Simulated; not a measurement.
# Ti2Br6, PBE: a self-consistent calculation at fixed positions

Program: an electronic-structure code (development build), plane waves with its own PAW datasets. The cell is a known structure type with other elements put in, then strained and with its atoms displaced. It was generated, and needn't be a real material.

## Input

Lengths are in Å, energies in eV and positions fractional. Keys for the starting density, mixing and convergence are left out.

```yaml
crystal:
  lattice:
    - [7.28211, -0.029982, 0.005804]
    - [-3.66702, 6.238557, -0.006602]
    - [0.003333, -0.002453, 4.128291]
  atoms:
    - { symbol: Ti, position: [0.329203, 0.635913, 0.267662] }
    - { symbol: Ti, position: [0.666408, 0.328063, 0.792709] }
    - { symbol: Br, position: [0.391529, 0.297483, 0.227054] }
    - { symbol: Br, position: [0.068642, 0.381223, 0.721419] }
    - { symbol: Br, position: [0.727715, 0.082158, 0.216708] }
    - { symbol: Br, position: [0.636925, 0.735596, 0.731878] }
    - { symbol: Br, position: [0.925154, 0.640526, 0.255793] }
    - { symbol: Br, position: [0.28866, 0.909087, 0.720649] }
kpoints:
  mp_grid: { grid: [3, 3, 4], shift: [0.0, 0.5, 0.0] }
magnetization:
  spin_polarized: false
scf:
  occupations: { method: fermi_dirac, width: 0.0501 }
  lower_state_search: "off"
hamiltonian:
  pseudopotentials: { kind: paw }
  xc: pbe
basis:
  ecutwfc: 420
```

## Result

- Free energy: -21703.9466 eV per cell, -2712.9933 eV per atom (its zero depends on the PAW datasets)
- Energy extrapolated to zero smearing: -21703.8851 eV per cell
- Valence electrons: 66
- k-points at the start of the run: 19
- Spin: not polarised

Electrons near each atom are the smooth valence density's integral over a sphere (radii in Å: Ti 1.40, Br 1.40). The spheres may overlap, only waves up to 11 Å⁻¹ are summed, and the values aren't ionic charges.

| Atom | Electrons |
|---|---|
| Ti 1 | 10.50 |
| Ti 2 | 10.50 |
| Br 3 | 6.12 |
| Br 4 | 6.13 |
| Br 5 | 6.08 |
| Br 6 | 6.08 |
| Br 7 | 6.07 |
| Br 8 | 6.07 |

Long-wave Fourier components of the smooth valence density, as its integral over the cell times exp(-iG·r), in electrons:

| h k l | d, Å | Re | Im |
|---|---|---|---|
| 1 -1 0 | 6.308 | -10.7 | 1.33 |
| 1 0 0 | 6.263 | -10.1 | 0.91 |
| 0 1 0 | 6.223 | -11.8 | -0.26 |
| 0 0 1 | 4.128 | 0.68 | -0.28 |
| 2 -1 0 | 3.641 | 5.44 | -0.18 |
| 1 -2 0 | 3.618 | 7.94 | -2.89 |
| 1 1 0 | 3.592 | 7.68 | 3.07 |
| 1 -1 1 | 3.457 | 7.88 | -4.96 |
| 1 -1 -1 | 3.451 | -8.72 | -0.34 |
| 1 0 1 | 3.448 | -9.88 | 3.60 |
| 1 0 -1 | 3.446 | 7.05 | 3.64 |
| 0 1 -1 | 3.442 | -7.15 | -5.80 |
| 0 1 1 | 3.438 | 7.39 | -1.93 |
| 2 -2 0 | 3.154 | -12.3 | 1.09 |

This state isn't known to be the ground state.
